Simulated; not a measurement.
# Se2Na2Cu2, a composed functional: a self-consistent calculation at fixed positions

Program: an electronic-structure code (development build), plane waves with its own PAW datasets. The cell is strained, with displaced atoms. It was generated, and needn't be a real material.

## Input

Lengths are in Å, energies in eV and positions fractional. Keys for the starting density, mixing and convergence are left out.

```yaml
crystal:
  lattice:
    - [3.975311, -0.004419, -0.014881]
    - [-0.004419, 3.984251, -0.016994]
    - [-0.024753, -0.028267, 6.623829]
  atoms:
    - { symbol: Se, position: [0.276643, 0.256584, 0.716783] }
    - { symbol: Se, position: [0.705227, 0.823362, 0.253984] }
    - { symbol: Na, position: [0.254967, 0.237012, 0.17451] }
    - { symbol: Na, position: [0.708994, 0.789895, 0.863084] }
    - { symbol: Cu, position: [0.769745, 0.24693, 0.520825], spin: 1.0 }
    - { symbol: Cu, position: [0.248864, 0.790766, 0.493934], spin: 1.0 }
kpoints:
  mp_grid: { grid: [3, 3, 2], shift: [0, 0, 0] }
magnetization:
  spin_polarized: true
scf:
  occupations: { method: fermi_dirac }
hamiltonian:
  pseudopotentials: { kind: paw }
  xc: { preset: r2scan0, exx: 0.355 }
basis:
  ecutwfc: 500
```

## Result

The hybrid ran on the mesh above. Its free energy and density were then corrected to a 5×5×3 mesh, by adding the change that an r2SCAN run showed between the two meshes.

- Free energy: -27191.7006 eV per cell, -4531.9501 eV per atom (its zero depends on the PAW datasets)
- Valence electrons: 88
- k-points at the start of the run: 10
- Spin: collinear, with every site's spin moment under 0.01 μB

Electrons near each atom are the smooth valence density's integral over a sphere (radii in Å: Se 1.40, Na 1.40, Cu 1.40). The spheres may overlap, only waves up to 11 Å⁻¹ are summed, and the values aren't ionic charges.

| Atom | Electrons |
|---|---|
| Se 1 | 15.28 |
| Se 2 | 15.25 |
| Na 3 | 8.45 |
| Na 4 | 8.41 |
| Cu 5 | 18.68 |
| Cu 6 | 18.64 |

Long-wave Fourier components of the smooth valence density, as the integral over the cell of the density times exp(-iG·r), in electrons:

| h k l | d, Å | Re | Im |
|---|---|---|---|
| 0 0 1 | 6.623 | -29.9 | 0.21 |
| 0 1 0 | 3.984 | 12.0 | -2.03 |
| 1 0 0 | 3.975 | -5.68 | -0.66 |
| 0 1 -1 | 3.427 | -16.3 | 8.88 |
| 1 0 -1 | 3.420 | -11.7 | 3.16 |
| 0 1 1 | 3.401 | 10.5 | -1.26 |
| 1 0 1 | 3.397 | 6.04 | 4.04 |
| 0 0 2 | 3.312 | 2.52 | -5.75 |
| 1 -1 0 | 2.817 | 2.31 | 6.53 |
| 1 1 0 | 2.811 | -5.50 | -1.34 |
| 1 1 -1 | 2.598 | -31.0 | 1.81 |
| 1 -1 1 | 2.593 | 35.4 | 3.04 |
| 1 -1 -1 | 2.592 | 26.3 | 3.73 |
| 1 1 1 | 2.577 | -31.8 | 6.50 |

This state isn't known to be the ground state.
